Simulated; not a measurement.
# F6VHf, r2SCAN +U: a self-consistent calculation at fixed positions

Program: an electronic-structure code (development build), plane waves with its own PAW datasets. The cell matches entry 1532184 of the Crystallography Open Database, at 1.024 times its volume per atom.

## Input

Lengths are in Å, energies in eV and positions fractional. Keys for the starting density, mixing and convergence are left out.

```yaml
crystal:
  lattice:
    - [0.0, 4.05249219, 4.05249219]
    - [4.05249219, 0.0, 4.05249219]
    - [4.05249219, 4.05249219, 0.0]
  atoms:
    - { symbol: F, position: [0.24491, 0.24491, 0.75509] }
    - { symbol: F, position: [0.75509, 0.75509, 0.24491] }
    - { symbol: F, position: [0.75509, 0.24491, 0.24491] }
    - { symbol: F, position: [0.24491, 0.75509, 0.75509] }
    - { symbol: F, position: [0.24491, 0.75509, 0.24491] }
    - { symbol: F, position: [0.75509, 0.24491, 0.75509] }
    - { symbol: V, position: [0.5, 0.5, 0.5] }
    - { symbol: Hf, position: [0.0, 0.0, 0.0] }
kpoints:
  mp_grid: { grid: [4, 4, 4], shift: [0.0, 0.0, 0.0] }
magnetization:
  spin_polarized: true
scf:
  occupations: { method: gaussian, width: 0.2609 }
hamiltonian:
  pseudopotentials: { kind: paw }
  xc: r2scan
  hubbard: { projectors: atomic, sites: [{ species: V, l: d, u_eff: 6.67 }] }
basis:
  ecutwfc: 500
```

## Result

- Free energy: -23518.1582 eV per cell, -2939.7698 eV per atom (its zero depends on the PAW datasets)
- Energy extrapolated to zero smearing: -23518.1582 eV per cell
- Valence electrons: 81
- k-points at the start of the run: 8
- Spin: collinear
- Total spin moment of the cell: about 3.0 μB

Electrons near each atom are the smooth valence density's integral over a sphere (radii in Å: F 0.96, V 1.40, Hf 1.40). The spheres may overlap, only waves up to 11 Å⁻¹ are summed, and the values aren't ionic charges. The spin moments are the program's own, from other spheres that don't overlap.

| Atom | Electrons | Spin moment, μB |
|---|---|---|
| F 1 | 6.81 | 0.00 |
| F 2 | 6.81 | 0.00 |
| F 3 | 6.81 | 0.00 |
| F 4 | 6.81 | 0.00 |
| F 5 | 6.81 | 0.00 |
| F 6 | 6.81 | 0.00 |
| V 7 | 12.15 | 2.31 |
| Hf 8 | 24.55 | 0.00 |

Eigenvalues of the Hubbard occupation matrices (spin up; spin down):

- V 7 3d: 0.17 0.17 0.99 0.99 0.99; 0.05 0.05 0.05 0.16 0.16

Long-wave Fourier components of the smooth valence density, as its integral over the cell times exp(-iG·r), in electrons:

| h k l | d, Å | Re | Im |
|---|---|---|---|
| 0 0 1 | 4.679 | 12.1 | 0.00 |
| 0 1 0 | 4.679 | 12.1 | 0.00 |
| 1 0 0 | 4.679 | 12.1 | 0.00 |
| 1 1 1 | 4.679 | 12.1 | 0.00 |
| 0 1 1 | 4.053 | 42.3 | 0.00 |
| 1 0 1 | 4.053 | 42.3 | 0.00 |
| 1 1 0 | 4.053 | 42.3 | 0.00 |
| 0 1 -1 | 2.865 | 14.1 | 0.00 |
| 1 0 -1 | 2.865 | 14.1 | 0.00 |
| 1 1 2 | 2.865 | 14.1 | 0.00 |
| 1 2 1 | 2.865 | 14.1 | 0.00 |
| 1 -1 0 | 2.865 | 14.1 | 0.00 |
| 2 1 1 | 2.865 | 14.1 | 0.00 |
| 0 1 2 | 2.444 | 7.46 | 0.00 |

This state isn't known to be the ground state.
